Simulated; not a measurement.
# Fe5Br, a composed functional: a self-consistent calculation at fixed positions

Program: an electronic-structure code (development build), plane waves with its own PAW datasets. The cell is a crystal's, with a point defect. It was generated, and needn't be a real material.

## Input

Lengths are in Å, energies in eV and positions fractional. Keys for the starting density, mixing and convergence are left out.

```yaml
crystal:
  lattice:
    - [2.488324, 4.308974, 8.5e-05]
    - [-2.487986, 4.308779, -0.000418]
    - [0.00042, -0.000161, 4.156962]
  atoms:
    - { symbol: Fe, position: [0.557245, 0.47643, 0.533024] }
    - { symbol: Fe, position: [0.602445, 0.951403, 0.501732] }
    - { symbol: Br, position: [0.023535, 0.468928, 0.550278] }
    - { symbol: Fe, position: [0.331912, 0.395324, 0.980405] }
    - { symbol: Fe, position: [0.644063, 0.705915, 0.028259] }
    - { symbol: Fe, position: [0.013034, 0.935818, 0.054461] }
kpoints:
  mp_grid: { grid: [4, 4, 4], shift: [0.0, 0.0, 0.0] }
magnetization:
  spin_polarized: false
scf:
  occupations: { method: gaussian, width: 0.1492 }
  lower_state_search: "off"
hamiltonian:
  pseudopotentials: { kind: paw }
  xc: { exchange: r2scan, correlation: pbe }
basis:
  ecutwfc: 500
```

## Result

- Free energy: -25207.2646 eV per cell, -4201.2108 eV per atom (its zero depends on the PAW datasets)
- Energy extrapolated to zero smearing: -25207.1795 eV per cell
- Valence electrons: 87
- k-points at the start of the run: 36
- Spin: not polarised

Electrons near each atom are the smooth valence density's integral over a sphere (radii in Å: Fe 1.40, Br 1.40). The spheres may overlap, only waves up to 11 Å⁻¹ are summed, and the values aren't ionic charges.

| Atom | Electrons |
|---|---|
| Fe 1 | 15.91 |
| Fe 2 | 15.90 |
| Br 3 | 6.57 |
| Fe 4 | 15.84 |
| Fe 5 | 15.80 |
| Fe 6 | 15.24 |

Long-wave Fourier components of the smooth valence density, as its integral over the cell times exp(-iG·r), in electrons:

| h k l | d, Å | Re | Im |
|---|---|---|---|
| 1 0 0 | 4.310 | -20.6 | 9.96 |
| 0 1 0 | 4.309 | -6.71 | 11.2 |
| 1 1 0 | 4.309 | -0.95 | 8.12 |
| 0 0 1 | 4.157 | 8.43 | -0.94 |
| 0 1 -1 | 2.992 | -4.30 | 14.0 |
| 1 0 1 | 2.992 | 16.9 | -17.1 |
| 1 1 -1 | 2.992 | 5.71 | 5.60 |
| 1 0 -1 | 2.992 | 13.3 | -7.66 |
| 1 1 1 | 2.992 | 3.08 | 3.01 |
| 0 1 1 | 2.991 | 5.32 | -0.30 |
| 1 -1 0 | 2.488 | 28.8 | 7.06 |
| 2 1 0 | 2.488 | 24.5 | -3.57 |
| 1 2 0 | 2.488 | 5.77 | -2.46 |
| 2 0 0 | 2.155 | 12.5 | -17.5 |

This state isn't known to be the ground state.
